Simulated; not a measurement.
# O8Bi4Sn4, PBE: a self-consistent calculation at fixed positions

Program: an electronic-structure code (development build), plane waves with its own PAW datasets. The cell is a known structure type with other elements put in, then strained and with its atoms displaced. It was generated, and needn't be a real material.

## Input

Lengths are in Å, energies in eV and positions fractional. Keys for the starting density, mixing and convergence are left out.

```yaml
crystal:
  lattice:
    - [0.015165, -0.027051, 5.386381]
    - [-0.030242, -5.720447, 0.028198]
    - [9.904583, 2.926139, -2.679905]
  atoms:
    - { symbol: O, position: [0.09492, 0.326402, 0.18155] }
    - { symbol: O, position: [0.92143, 0.679641, 0.817041] }
    - { symbol: O, position: [0.590608, 0.842348, 0.175519] }
    - { symbol: O, position: [0.396929, 0.132423, 0.819297] }
    - { symbol: O, position: [0.22541, 0.944017, 0.419671] }
    - { symbol: O, position: [0.818649, 0.070921, 0.59204] }
    - { symbol: O, position: [0.703258, 0.455459, 0.411734] }
    - { symbol: O, position: [0.277091, 0.522596, 0.579292] }
    - { symbol: Bi, position: [0.103804, 0.857108, 0.17176] }
    - { symbol: Bi, position: [0.900731, 0.137105, 0.816637] }
    - { symbol: Bi, position: [0.601399, 0.317393, 0.184083] }
    - { symbol: Bi, position: [0.400363, 0.688869, 0.829922] }
    - { symbol: Sn, position: [0.506198, 0.24896, 0.487176] }
    - { symbol: Sn, position: [0.005015, 0.757892, 0.506091] }
    - { symbol: Sn, position: [0.512115, 0.76616, 0.509098] }
    - { symbol: Sn, position: [0.994381, 0.250127, 0.49229] }
kpoints:
  mp_grid: { grid: [4, 4, 2], shift: [0.5, 0.5, 0.5] }
magnetization:
  spin_polarized: false
scf:
  occupations: { method: fermi_dirac, width: 0.0216 }
  lower_state_search: "off"
hamiltonian:
  pseudopotentials: { kind: paw }
  xc: pbe
basis:
  ecutwfc: 420
```

## Result

- Free energy: -78200.3656 eV per cell, -4887.5228 eV per atom (its zero depends on the PAW datasets)
- Energy extrapolated to zero smearing: -78200.3615 eV per cell
- Valence electrons: 164
- k-points at the start of the run: 16
- Spin: not polarised

Electrons near each atom are the smooth valence density's integral over a sphere (radii in Å: O 0.95, Bi 1.40, Sn 1.40). The spheres may overlap, only waves up to 11 Å⁻¹ are summed, and the values aren't ionic charges.

| Atom | Electrons |
|---|---|
| O 1 | 5.37 |
| O 2 | 5.38 |
| O 3 | 5.37 |
| O 4 | 5.38 |
| O 5 | 5.78 |
| O 6 | 5.80 |
| O 7 | 5.82 |
| O 8 | 5.76 |
| Bi 9 | 12.47 |
| Bi 10 | 12.53 |
| Bi 11 | 12.52 |
| Bi 12 | 12.48 |
| Sn 13 | 12.74 |
| Sn 14 | 12.70 |
| Sn 15 | 12.69 |
| Sn 16 | 12.83 |

Long-wave Fourier components of the smooth valence density, as its integral over the cell times exp(-iG·r), in electrons:

| h k l | d, Å | Re | Im |
|---|---|---|---|
| 0 0 1 | 9.896 | -37.9 | -0.35 |
| 0 1 -1 | 5.511 | 8.11 | 0.57 |
| 0 1 0 | 5.480 | 8.86 | -0.14 |
| 1 0 0 | 5.205 | 0.92 | -0.19 |
| 1 0 -1 | 5.190 | -1.07 | -4.43 |
| 0 0 2 | 4.948 | 12.4 | 0.59 |
| 0 1 -2 | 4.345 | -3.02 | 2.03 |
| 0 1 1 | 4.299 | -3.33 | 4.86 |
| 1 0 1 | 4.184 | -0.30 | 0.65 |
| 1 0 -2 | 4.161 | -0.78 | 2.11 |
| 1 1 -1 | 3.941 | 1.70 | -0.15 |
| 1 -1 0 | 3.902 | -4.70 | 0.02 |
| 1 1 -2 | 3.665 | -22.8 | -0.26 |
| 1 1 0 | 3.657 | 26.2 | -1.34 |

This state isn't known to be the ground state.
